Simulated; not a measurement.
# Sr2NCl, Hartree-Fock: a self-consistent calculation at fixed positions

Program: an electronic-structure code (development build), plane waves with its own PAW datasets. The cell is a known structure type with other elements put in, at an estimated volume. It was generated, and needn't be a real material.

## Input

Lengths are in Å, energies in eV and positions fractional. Keys for the starting density, mixing and convergence are left out.

```yaml
crystal:
  lattice:
    - [3.827287, 0.0, 0.0]
    - [-1.913643, 3.314529, 0.0]
    - [0.0, -2.209683, 7.084753]
  atoms:
    - { symbol: Sr, position: [0.2277, 0.4554, 0.6831] }
    - { symbol: Sr, position: [0.7723, 0.5446, 0.3169] }
    - { symbol: "N", position: [0.5, 0.0, 0.5] }
    - { symbol: Cl, position: [0.0, 0.0, 0.0] }
kpoints:
  mp_grid: { grid: [3, 3, 2], shift: [0, 0, 0] }
magnetization:
  spin_polarized: false
scf:
  occupations: { method: fermi_dirac }
hamiltonian:
  pseudopotentials: { kind: paw }
  xc: hf
basis:
  ecutwfc: 420
```

## Result

The hybrid ran on the mesh above. Its free energy and density were then corrected to a 6×6×3 mesh, by adding the change that a PBE run showed between the two meshes.

- Free energy: -8453.2113 eV per cell, -2113.3028 eV per atom (its zero depends on the PAW datasets)
- Valence electrons: 32
- k-points at the start of the run: 8
- Spin: not polarised

Electrons near each atom are the smooth valence density's integral over a sphere (radii in Å: Sr 1.40, N 1.02, Cl 1.28). The spheres may overlap, only waves up to 11 Å⁻¹ are summed, and the values aren't ionic charges.

| Atom | Electrons |
|---|---|
| Sr 1 | 8.09 |
| Sr 2 | 8.09 |
| N 3 | 4.88 |
| Cl 4 | 6.31 |

Long-wave Fourier components of the smooth valence density, as its integral over the cell times exp(-iG·r), in electrons:

| h k l | d, Å | Re | Im |
|---|---|---|---|
| 0 0 1 | 7.085 | -5.63 | 0.00 |
| 0 0 2 | 3.542 | 1.24 | 0.00 |
| 0 1 -1 | 3.275 | 1.38 | 0.00 |
| 1 0 0 | 3.275 | 1.38 | 0.00 |
| 1 -1 0 | 3.275 | 1.38 | 0.00 |
| 0 1 0 | 3.164 | -1.80 | 0.00 |
| 1 0 -1 | 3.164 | -1.80 | 0.00 |
| 1 -1 1 | 3.164 | -1.80 | 0.00 |
| 0 1 -2 | 2.812 | 14.1 | 0.00 |
| 1 0 1 | 2.812 | 14.1 | 0.00 |
| 1 -1 -1 | 2.812 | 14.1 | 0.00 |
| 0 1 1 | 2.614 | 4.68 | 0.00 |
| 1 0 -2 | 2.614 | 4.68 | 0.00 |
| 1 -1 2 | 2.614 | 4.68 | 0.00 |

This state isn't known to be the ground state.
